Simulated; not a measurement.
# C2Cl2O4Pb2, a composed functional: a self-consistent calculation at fixed positions

Program: an electronic-structure code (development build), plane waves with its own PAW datasets. The cell is a slab in vacuum. It was generated, and needn't be a real material.

## Input

Lengths are in Å, energies in eV and positions fractional. Keys for the starting density, mixing and convergence are left out.

```yaml
crystal:
  lattice:
    - [4.052013, 0.0, 0.0]
    - [0.787508, 9.526475, 0.0]
    - [0.0, 0.0, 14.770832]
  atoms:
    - { symbol: C, position: [0.361631, 0.519193, 0.179838] }
    - { symbol: C, position: [0.618898, 0.520367, 0.109518] }
    - { symbol: Cl, position: [0.27075, 0.888294, 0.071645] }
    - { symbol: Cl, position: [0.721373, 0.138081, 0.207746] }
    - { symbol: O, position: [0.329529, 0.627456, 0.226705] }
    - { symbol: O, position: [0.217767, 0.40396, 0.193597] }
    - { symbol: O, position: [0.657803, 0.403927, 0.057067] }
    - { symbol: O, position: [0.791325, 0.617472, 0.098232] }
    - { symbol: Pb, position: [0.744139, 0.815481, 0.222184] }
    - { symbol: Pb, position: [0.231503, 0.229097, 0.062698] }
kpoints:
  mp_grid: { grid: [5, 2, 1], shift: [0.5, 0.0, 0.0] }
magnetization:
  spin_polarized: false
scf:
  occupations: { method: fermi_dirac, width: 0.0725 }
  lower_state_search: "off"
hamiltonian:
  pseudopotentials: { kind: paw }
  xc: { exchange: { rpw86: 0.85, pbe: 0.15 }, correlation: lda }
basis:
  ecutwfc: 420
```

## Result

- Free energy: -29212.1331 eV per cell, -2921.2133 eV per atom (its zero depends on the PAW datasets)
- Energy extrapolated to zero smearing: -29212.1331 eV per cell
- Valence electrons: 74
- k-points at the start of the run: 6
- Spin: not polarised

Electrons near each atom are the smooth valence density's integral over a sphere (radii in Å: C 1.06, Cl 1.28, O 0.95, Pb 1.40). The spheres may overlap, only waves up to 11 Å⁻¹ are summed, and the values aren't ionic charges.

| Atom | Electrons |
|---|---|
| C 1 | 5.57 |
| C 2 | 5.51 |
| Cl 3 | 6.15 |
| Cl 4 | 6.16 |
| O 5 | 5.99 |
| O 6 | 5.85 |
| O 7 | 5.83 |
| O 8 | 5.98 |
| Pb 9 | 11.68 |
| Pb 10 | 11.70 |

Long-wave Fourier components of the smooth valence density, as its integral over the cell times exp(-iG·r), in electrons:

| h k l | d, Å | Re | Im |
|---|---|---|---|
| 0 0 1 | 14.771 | 40.8 | -51.0 |
| 0 1 0 | 9.527 | -9.40 | 0.64 |
| 0 1 1 | 8.006 | -0.45 | -0.11 |
| 0 1 -1 | 8.006 | -12.7 | -13.1 |
| 0 0 2 | 7.385 | -9.56 | -41.8 |
| 0 1 2 | 5.837 | -2.26 | -5.38 |
| 0 1 -2 | 5.837 | 2.52 | -22.4 |
| 0 0 3 | 4.924 | -14.2 | -6.47 |
| 0 2 0 | 4.763 | -6.99 | 2.76 |
| 0 2 1 | 4.533 | -2.95 | 6.75 |
| 0 2 -1 | 4.533 | -3.81 | -1.32 |
| 0 1 3 | 4.374 | -6.63 | -2.08 |
| 0 1 -3 | 4.374 | 17.2 | -11.2 |
| 1 0 0 | 4.038 | -7.39 | -0.49 |

This state isn't known to be the ground state.
